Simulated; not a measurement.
# Sc5Rh4Si6, a composed functional: a self-consistent calculation at fixed positions

Program: an electronic-structure code (development build), plane waves with its own PAW datasets. The cell is a known structure type with other elements put in, at an estimated volume. It was generated, and needn't be a real material.

## Input

Lengths are in Å, energies in eV and positions fractional. Keys for the starting density, mixing and convergence are left out.

```yaml
crystal:
  lattice:
    - [-1.958943, 4.659946, 6.482191]
    - [3.917886, 0.0, 0.0]
    - [1.958943, 4.659946, -6.482191]
  atoms:
    - { symbol: Sc, position: [0.0, 0.0, 0.0] }
    - { symbol: Sc, position: [0.27248, 0.27248, 0.72752] }
    - { symbol: Sc, position: [0.72752, 0.72752, 0.27248] }
    - { symbol: Sc, position: [0.6719, 0.5, 0.6719] }
    - { symbol: Sc, position: [0.3281, 0.5, 0.3281] }
    - { symbol: Rh, position: [0.43572, 0.16844, 0.09884] }
    - { symbol: Rh, position: [0.90116, 0.16844, 0.56428] }
    - { symbol: Rh, position: [0.56428, 0.83156, 0.90116] }
    - { symbol: Rh, position: [0.09884, 0.83156, 0.43572] }
    - { symbol: Si, position: [0.72997, 0.35364, 0.02269] }
    - { symbol: Si, position: [0.97731, 0.35364, 0.27003] }
    - { symbol: Si, position: [0.27003, 0.64636, 0.97731] }
    - { symbol: Si, position: [0.02269, 0.64636, 0.72997] }
    - { symbol: Si, position: [0.41114, 0.91114, 0.58886] }
    - { symbol: Si, position: [0.58886, 0.08886, 0.41114] }
kpoints:
  mp_grid: { grid: [3, 5, 3], shift: [0.5, 0.5, 0.5] }
magnetization:
  spin_polarized: false
scf:
  occupations: { method: fermi_dirac, width: 0.0198 }
  lower_state_search: "off"
hamiltonian:
  pseudopotentials: { kind: paw }
  xc:
    exchange: { pbe: { weight: 1.0, kappa: 0.834, mu: 0.1324 } }
    correlation: pbesol
basis:
  ecutwfc: 420
```

## Result

- Free energy: -39709.7809 eV per cell, -2647.3187 eV per atom (its zero depends on the PAW datasets)
- Energy extrapolated to zero smearing: -39709.7729 eV per cell
- Valence electrons: 147
- k-points at the start of the run: 16
- Spin: not polarised

Electrons near each atom are the smooth valence density's integral over a sphere (radii in Å: Sc 1.40, Rh 1.40, Si 1.40). The spheres may overlap, only waves up to 11 Å⁻¹ are summed, and the values aren't ionic charges.

| Atom | Electrons |
|---|---|
| Sc 1 | 9.43 |
| Sc 2 | 9.78 |
| Sc 3 | 9.78 |
| Sc 4 | 9.72 |
| Sc 5 | 9.72 |
| Rh 6 | 16.54 |
| Rh 7 | 16.54 |
| Rh 8 | 16.54 |
| Rh 9 | 16.54 |
| Si 10 | 3.82 |
| Si 11 | 3.82 |
| Si 12 | 3.82 |
| Si 13 | 3.82 |
| Si 14 | 3.91 |
| Si 15 | 3.91 |

Long-wave Fourier components of the smooth valence density, as its integral over the cell times exp(-iG·r), in electrons:

| h k l | d, Å | Re | Im |
|---|---|---|---|
| 0 0 1 | 7.567 | -5.52 | 0.00 |
| 1 0 0 | 7.567 | -5.52 | 0.00 |
| 1 0 -1 | 6.482 | -22.0 | 0.00 |
| 1 0 1 | 4.660 | -33.5 | 0.00 |
| 1 0 -2 | 3.921 | 7.61 | 0.00 |
| 2 0 -1 | 3.921 | 7.61 | 0.00 |
| 0 0 2 | 3.784 | 11.7 | 0.00 |
| 2 0 0 | 3.784 | 11.7 | 0.00 |
| 0 1 0 | 3.750 | 13.7 | 0.00 |
| 1 -1 -1 | 3.750 | 13.7 | 0.00 |
| 0 1 1 | 3.612 | 15.3 | 0.00 |
| 1 -1 0 | 3.612 | 15.3 | 0.00 |
| 2 0 -2 | 3.241 | 4.20 | 0.00 |
| 0 1 -1 | 3.155 | 2.40 | 0.00 |

This state isn't known to be the ground state.
